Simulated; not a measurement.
# Hg2Se2, a composed functional: a self-consistent calculation at fixed positions

Program: an electronic-structure code (development build), plane waves with its own PAW datasets. The cell is a known structure type with other elements put in, at an estimated volume. It was generated, and needn't be a real material.

## Input

Lengths are in Å, energies in eV and positions fractional. Keys for the starting density, mixing and convergence are left out.

```yaml
crystal:
  lattice:
    - [2.135782, 3.699283, 0.0]
    - [-2.135782, 3.699283, 0.0]
    - [0.0, 0.0, 7.008372]
  atoms:
    - { symbol: Hg, position: [0.33333, 0.33334, 0.0] }
    - { symbol: Hg, position: [0.66666, 0.66667, 0.5] }
    - { symbol: Se, position: [0.33333, 0.33334, 0.385] }
    - { symbol: Se, position: [0.66666, 0.66667, 0.885] }
kpoints:
  mp_grid: { grid: [3, 3, 2], shift: [0, 0, 0] }
magnetization:
  spin_polarized: false
scf:
  occupations: { method: fermi_dirac }
hamiltonian:
  pseudopotentials: { kind: paw }
  xc:
    exchange: pbe
    correlation: pbe
    exx: [{ coeff: 0.372, omega: 0.453 }, { coeff: 0.079 }]
basis:
  ecutwfc: 420
```

## Result

The hybrid ran on the mesh above. Its free energy and density were then corrected to a 5×5×3 mesh, by adding the change that a PBE run showed between the two meshes.

- Free energy: -38578.1018 eV per cell, -9644.5254 eV per atom (its zero depends on the PAW datasets)
- Valence electrons: 72
- k-points at the start of the run: 6
- Spin: not polarised

Electrons near each atom are the smooth valence density's integral over a sphere (radii in Å: Hg 1.40, Se 1.40). The spheres may overlap, only waves up to 11 Å⁻¹ are summed, and the values aren't ionic charges.

| Atom | Electrons |
|---|---|
| Hg 1 | 18.64 |
| Hg 2 | 18.64 |
| Se 3 | 15.14 |
| Se 4 | 15.14 |

Long-wave Fourier components of the smooth valence density, as its integral over the cell times exp(-iG·r), in electrons:

| h k l | d, Å | Re | Im |
|---|---|---|---|
| 1 1 0 | 3.699 | -26.7 | 0.00 |
| 0 1 0 | 3.699 | -26.7 | 0.00 |
| 1 0 0 | 3.699 | -26.7 | 0.00 |
| 0 0 2 | 3.504 | 31.0 | 23.7 |
| 1 1 1 | 3.272 | 13.1 | 8.22 |
| 1 1 -1 | 3.272 | -13.1 | 8.22 |
| 0 1 1 | 3.272 | -13.1 | -8.22 |
| 0 1 -1 | 3.272 | 13.1 | -8.22 |
| 1 0 1 | 3.272 | -13.1 | -8.22 |
| 1 0 -1 | 3.272 | 13.1 | -8.22 |
| 0 1 2 | 2.544 | -11.9 | -9.57 |
| 0 1 -2 | 2.544 | -11.9 | 9.57 |
| 1 0 2 | 2.544 | -11.9 | -9.57 |
| 1 0 -2 | 2.544 | -11.9 | 9.57 |

This state isn't known to be the ground state.
